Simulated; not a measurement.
# Hg2N2La2, a composed functional: a self-consistent calculation at fixed positions

Program: an electronic-structure code (development build), plane waves with its own PAW datasets. The cell is a known structure type with other elements put in, then strained and with its atoms displaced. It was generated, and needn't be a real material.

## Input

Lengths are in Å, energies in eV and positions fractional. Keys for the starting density, mixing and convergence are left out.

```yaml
crystal:
  lattice:
    - [3.851185, -0.067603, -0.051629]
    - [-0.067603, 3.867763, 0.021683]
    - [-0.119121, 0.050027, 8.929017]
  atoms:
    - { symbol: Hg, position: [0.007707, 0.502944, 0.668099] }
    - { symbol: Hg, position: [0.496433, 0.00224, 0.33168] }
    - { symbol: "N", position: [0.003533, 0.999444, 0.007006] }
    - { symbol: "N", position: [0.504428, 0.506059, 0.002854] }
    - { symbol: La, position: [0.010447, 0.502421, 0.123516] }
    - { symbol: La, position: [0.503777, 0.008323, 0.883781] }
kpoints:
  mp_grid: { grid: [3, 3, 1], shift: [0, 0, 0] }
magnetization:
  spin_polarized: false
scf:
  occupations: { method: fermi_dirac }
hamiltonian:
  pseudopotentials: { kind: paw }
  xc:
    exchange: pbe
    correlation: pbe
    exx: { coeff: 0.253, omega: 0.288 }
basis:
  ecutwfc: 420
```

## Result

The hybrid ran on the mesh above. Its free energy and density were then corrected to a 5×5×2 mesh, by adding the change that a PBE run showed between the two meshes.

- Free energy: -40912.5254 eV per cell, -6818.7542 eV per atom (its zero depends on the PAW datasets)
- Valence electrons: 72
- k-points at the start of the run: 5
- Spin: not polarised

Electrons near each atom are the smooth valence density's integral over a sphere (radii in Å: Hg 1.40, N 1.02, La 1.40). The spheres may overlap, only waves up to 11 Å⁻¹ are summed, and the values aren't ionic charges.

| Atom | Electrons |
|---|---|
| Hg 1 | 18.54 |
| Hg 2 | 18.55 |
| N 3 | 5.10 |
| N 4 | 5.10 |
| La 5 | 8.81 |
| La 6 | 8.77 |

Long-wave Fourier components of the smooth valence density, as its integral over the cell times exp(-iG·r), in electrons:

| h k l | d, Å | Re | Im |
|---|---|---|---|
| 0 0 1 | 8.926 | 5.45 | -0.65 |
| 0 0 2 | 4.463 | -6.68 | -0.62 |
| 1 0 0 | 3.848 | -0.02 | -1.28 |
| 1 0 -1 | 3.568 | -0.17 | -17.0 |
| 0 1 1 | 3.561 | 0.01 | -17.6 |
| 0 1 -1 | 3.534 | 0.33 | 17.5 |
| 1 0 1 | 3.501 | -0.18 | 17.6 |
| 0 0 3 | 2.975 | 26.6 | -0.24 |
| 1 0 -2 | 2.953 | 0.28 | 29.8 |
| 0 1 2 | 2.937 | 0.94 | 28.9 |
| 0 1 -2 | 2.907 | -0.28 | -28.4 |
| 1 0 2 | 2.877 | -0.94 | -28.0 |
| 1 -1 0 | 2.776 | -23.8 | -0.05 |
| 1 1 0 | 2.681 | -22.8 | 0.90 |

This state isn't known to be the ground state.
